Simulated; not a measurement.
# CoBr2, a composed functional: a self-consistent calculation at fixed positions

Program: an electronic-structure code (development build), plane waves with its own PAW datasets. The cell is a known structure type with other elements put in, then strained and with its atoms displaced. It was generated, and needn't be a real material.

## Input

Lengths are in Å, energies in eV and positions fractional. Keys for the starting density, mixing and convergence are left out.

```yaml
crystal:
  lattice:
    - [1.839407, 3.172713, -0.007207]
    - [-1.822452, 3.162924, -0.014301]
    - [0.011912, -0.020853, 6.131401]
  atoms:
    - { symbol: Co, position: [0.959644, 0.057623, 0.977973] }
    - { symbol: Br, position: [0.295423, 0.346961, 0.245545] }
    - { symbol: Br, position: [0.656206, 0.626739, 0.763704] }
kpoints:
  mp_grid: { grid: [6, 6, 3], shift: [0.0, 0.5, 0.5] }
magnetization:
  spin_polarized: false
scf:
  occupations: { method: fermi_dirac }
  lower_state_search: "off"
hamiltonian:
  pseudopotentials: { kind: paw }
  xc: { exchange: rpw86, correlation: lyp }
basis:
  ecutwfc: 420
```

## Result

- Free energy: -10788.5833 eV per cell, -3596.1944 eV per atom (its zero depends on the PAW datasets)
- Energy extrapolated to zero smearing: -10788.4999 eV per cell
- Valence electrons: 31
- k-points at the start of the run: 54
- Spin: not polarised

Electrons near each atom are the smooth valence density's integral over a sphere (radii in Å: Co 1.39, Br 1.40). The spheres may overlap, only waves up to 11 Å⁻¹ are summed, and the values aren't ionic charges.

| Atom | Electrons |
|---|---|
| Co 1 | 16.44 |
| Br 2 | 6.03 |
| Br 3 | 6.17 |

Long-wave Fourier components of the smooth valence density, as the integral over the cell of the density times exp(-iG·r), in electrons:

| h k l | d, Å | Re | Im |
|---|---|---|---|
| 0 0 1 | 6.131 | 16.0 | 2.09 |
| 1 0 0 | 3.178 | 9.88 | 2.85 |
| 1 1 0 | 3.168 | 10.2 | -2.03 |
| 0 1 0 | 3.163 | 8.08 | -4.91 |
| 0 0 2 | 3.066 | 6.38 | 3.85 |
| 1 1 -1 | 2.822 | 7.28 | -4.26 |
| 1 0 -1 | 2.821 | 16.4 | 2.17 |
| 1 0 1 | 2.821 | 6.58 | 4.11 |
| 0 1 -1 | 2.819 | 14.3 | -5.47 |
| 1 1 1 | 2.807 | 16.4 | 1.26 |
| 0 1 1 | 2.803 | 7.82 | -2.95 |
| 1 1 -2 | 2.211 | 10.4 | -3.75 |
| 0 1 -2 | 2.209 | 10.1 | -6.05 |
| 1 0 -2 | 2.206 | 11.7 | 0.01 |

This state isn't known to be the ground state. Spin polarisation was switched off, and a magnetic state may lie much lower.
